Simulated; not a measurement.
# Mg3Dy, PBEsol: a self-consistent calculation at fixed positions

Program: an electronic-structure code (development build), plane waves with its own PAW datasets. The cell matches entry 1524761 of the Crystallography Open Database, at 1.010 times its volume per atom.

## Input

Lengths are in Å, energies in eV and positions fractional. Keys for the starting density, mixing and convergence are left out.

```yaml
crystal:
  lattice:
    - [0.0, 3.645312, 3.645312]
    - [3.645312, 0.0, 3.645312]
    - [3.645312, 3.645312, 0.0]
  atoms:
    - { symbol: Mg, position: [0.5, 0.5, 0.5] }
    - { symbol: Mg, position: [0.25, 0.25, 0.25] }
    - { symbol: Mg, position: [0.75, 0.75, 0.75] }
    - { symbol: Dy, position: [0.0, 0.0, 0.0] }
kpoints:
  mp_grid: { grid: [4, 4, 4], shift: [0.0, 0.0, 0.0] }
magnetization:
  spin_polarized: false
scf:
  occupations: { method: fermi_dirac, width: 0.0292 }
  lower_state_search: "off"
hamiltonian:
  pseudopotentials: { kind: paw }
  xc: pbesol
basis:
  ecutwfc: 420
```

## Result

- Free energy: -16228.9200 eV per cell, -4057.2300 eV per atom (its zero depends on the PAW datasets)
- Energy extrapolated to zero smearing: -16228.8407 eV per cell
- Valence electrons: 50
- k-points at the start of the run: 8
- Spin: not polarised

Electrons near each atom are the smooth valence density's integral over a sphere (radii in Å: Mg 1.40, Dy 1.40). The spheres may overlap, only waves up to 11 Å⁻¹ are summed, and the values aren't ionic charges.

| Atom | Electrons |
|---|---|
| Mg 1 | 8.89 |
| Mg 2 | 8.96 |
| Mg 3 | 8.96 |
| Dy 4 | 17.94 |

Long-wave Fourier components of the smooth valence density, as its integral over the cell times exp(-iG·r), in electrons:

| h k l | d, Å | Re | Im |
|---|---|---|---|
| 0 0 1 | 4.209 | 7.22 | 0.00 |
| 0 1 0 | 4.209 | 7.22 | 0.00 |
| 1 0 0 | 4.209 | 7.22 | 0.00 |
| 1 1 1 | 4.209 | 7.22 | 0.00 |
| 0 1 1 | 3.645 | 6.58 | 0.00 |
| 1 0 1 | 3.645 | 6.58 | 0.00 |
| 1 1 0 | 3.645 | 6.58 | 0.00 |
| 0 1 -1 | 2.578 | 31.0 | 0.00 |
| 1 0 -1 | 2.578 | 31.0 | 0.00 |
| 1 1 2 | 2.578 | 31.0 | 0.00 |
| 1 2 1 | 2.578 | 31.0 | 0.00 |
| 1 -1 0 | 2.578 | 31.0 | 0.00 |
| 2 1 1 | 2.578 | 31.0 | 0.00 |
| 0 1 2 | 2.198 | 3.70 | 0.00 |

This state isn't known to be the ground state.
